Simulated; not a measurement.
# Tb3I3Ga, r2SCAN: a self-consistent calculation at fixed positions

Program: an electronic-structure code (development build), plane waves with its own PAW datasets. The cell is a known structure type with other elements put in, at an estimated volume. It was generated, and needn't be a real material.

## Input

Lengths are in Å, energies in eV and positions fractional. Keys for the starting density, mixing and convergence are left out.

```yaml
crystal:
  lattice:
    - [6.307783, 0.0, 0.0]
    - [0.0, 6.307783, 0.0]
    - [0.0, 0.0, 6.307783]
  atoms:
    - { symbol: Tb, position: [0.5, 0.5, 0.0] }
    - { symbol: Tb, position: [0.0, 0.5, 0.5] }
    - { symbol: Tb, position: [0.5, 0.0, 0.5] }
    - { symbol: I, position: [0.5, 0.0, 0.0] }
    - { symbol: I, position: [0.0, 0.5, 0.0] }
    - { symbol: I, position: [0.0, 0.0, 0.5] }
    - { symbol: Ga, position: [0.5, 0.5, 0.5] }
kpoints:
  mp_grid: { grid: [3, 3, 3], shift: [0.0, 0.0, 0.0] }
magnetization:
  spin_polarized: false
scf:
  occupations: { method: fermi_dirac, width: 0.0793 }
  lower_state_search: standard
hamiltonian:
  pseudopotentials: { kind: paw }
  xc: r2scan
basis:
  ecutwfc: 500
```

## Result

- Free energy: -56236.7701 eV per cell, -8033.8243 eV per atom (its zero depends on the PAW datasets)
- Energy extrapolated to zero smearing: -56236.5774 eV per cell
- Valence electrons: 121
- k-points at the start of the run: 14 (the crystal's symmetry wasn't imposed)
- Spin: not polarised

Electrons near each atom are the smooth valence density's integral over a sphere (radii in Å: Tb 1.40, I 1.40, Ga 1.40). The spheres may overlap, only waves up to 11 Å⁻¹ are summed, and the values aren't ionic charges.

| Atom | Electrons |
|---|---|
| Tb 1 | 16.75 |
| Tb 2 | 16.75 |
| Tb 3 | 16.75 |
| I 4 | 15.21 |
| I 5 | 15.21 |
| I 6 | 15.21 |
| Ga 7 | 11.98 |

Long-wave Fourier components of the smooth valence density, as its integral over the cell times exp(-iG·r), in electrons:

| h k l | d, Å | Re | Im |
|---|---|---|---|
| 0 0 1 | 6.308 | -13.6 | 0.00 |
| 0 1 0 | 6.308 | -13.6 | 0.00 |
| 1 0 0 | 6.308 | -13.6 | 0.00 |
| 0 1 1 | 4.460 | -16.6 | 0.00 |
| 0 1 -1 | 4.460 | -16.6 | 0.00 |
| 1 0 1 | 4.460 | -16.6 | 0.00 |
| 1 0 -1 | 4.460 | -16.6 | 0.00 |
| 1 1 0 | 4.460 | -16.6 | 0.00 |
| 1 -1 0 | 4.460 | -16.6 | 0.00 |
| 1 1 1 | 3.642 | -5.71 | 0.00 |
| 1 1 -1 | 3.642 | -5.73 | 0.00 |
| 1 -1 1 | 3.642 | -5.73 | 0.00 |
| 1 -1 -1 | 3.642 | -5.73 | 0.00 |
| 0 0 2 | 3.154 | 77.1 | 0.00 |

This state isn't known to be the ground state.
